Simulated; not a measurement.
# Rb2Cl6Pb, PBE: a self-consistent calculation at fixed positions

Program: an electronic-structure code (development build), plane waves with its own PAW datasets. The cell is strained, with displaced atoms. It was generated, and needn't be a real material.

## Input

Lengths are in Å, energies in eV and positions fractional. Keys for the starting density, mixing and convergence are left out.

```yaml
crystal:
  lattice:
    - [0.017422, 5.065428, 5.281578]
    - [5.031231, 0.052684, 5.246317]
    - [4.966542, 4.965477, 0.117373]
  atoms:
    - { symbol: Rb, position: [0.245518, 0.245823, 0.260136] }
    - { symbol: Rb, position: [0.775437, 0.744527, 0.730694] }
    - { symbol: Cl, position: [0.773118, 0.243863, 0.236113] }
    - { symbol: Cl, position: [0.25623, 0.76525, 0.251848] }
    - { symbol: Cl, position: [0.237418, 0.763229, 0.769744] }
    - { symbol: Cl, position: [0.737089, 0.238973, 0.766353] }
    - { symbol: Cl, position: [0.246437, 0.223273, 0.74755] }
    - { symbol: Cl, position: [0.760395, 0.768928, 0.241514] }
    - { symbol: Pb, position: [0.007977, 0.996153, 0.001302] }
kpoints:
  mp_grid: { grid: [3, 3, 3], shift: [0.5, 0.0, 0.5] }
magnetization:
  spin_polarized: false
scf:
  occupations: { method: fermi_dirac }
  lower_state_search: "off"
hamiltonian:
  pseudopotentials: { kind: paw }
  xc: pbe
basis:
  ecutwfc: 420
```

## Result

- Free energy: -24929.0985 eV per cell, -2769.8998 eV per atom (its zero depends on the PAW datasets)
- Energy extrapolated to zero smearing: -24929.0985 eV per cell
- Valence electrons: 74
- k-points at the start of the run: 14
- Spin: not polarised

Electrons near each atom are the smooth valence density's integral over a sphere (radii in Å: Rb 1.40, Cl 1.28, Pb 1.40). The spheres may overlap, only waves up to 11 Å⁻¹ are summed, and the values aren't ionic charges.

| Atom | Electrons |
|---|---|
| Rb 1 | 7.44 |
| Rb 2 | 7.44 |
| Cl 3 | 6.24 |
| Cl 4 | 6.23 |
| Cl 5 | 6.29 |
| Cl 6 | 6.22 |
| Cl 7 | 6.25 |
| Cl 8 | 6.23 |
| Pb 9 | 12.23 |

Long-wave Fourier components of the smooth valence density, as the integral over the cell of the density times exp(-iG·r), in electrons:

| h k l | d, Å | Re | Im |
|---|---|---|---|
| 1 1 1 | 5.910 | 12.9 | -0.30 |
| 1 0 0 | 5.886 | 13.8 | -0.68 |
| 0 1 0 | 5.833 | 14.7 | 0.26 |
| 0 0 1 | 5.734 | 12.0 | -0.19 |
| 1 1 0 | 5.203 | 8.96 | -0.38 |
| 0 1 1 | 4.989 | 8.88 | -0.29 |
| 1 0 1 | 4.987 | 8.59 | -0.17 |
| 2 1 1 | 3.656 | 10.2 | -2.32 |
| 1 2 1 | 3.631 | 10.5 | -0.06 |
| 1 0 -1 | 3.572 | 9.93 | -0.02 |
| 0 1 -1 | 3.547 | 10.0 | -0.03 |
| 1 -1 0 | 3.545 | 9.90 | -2.20 |
| 1 1 2 | 3.510 | 9.86 | 2.15 |
| 2 2 1 | 3.151 | 4.12 | -0.56 |

This state isn't known to be the ground state.
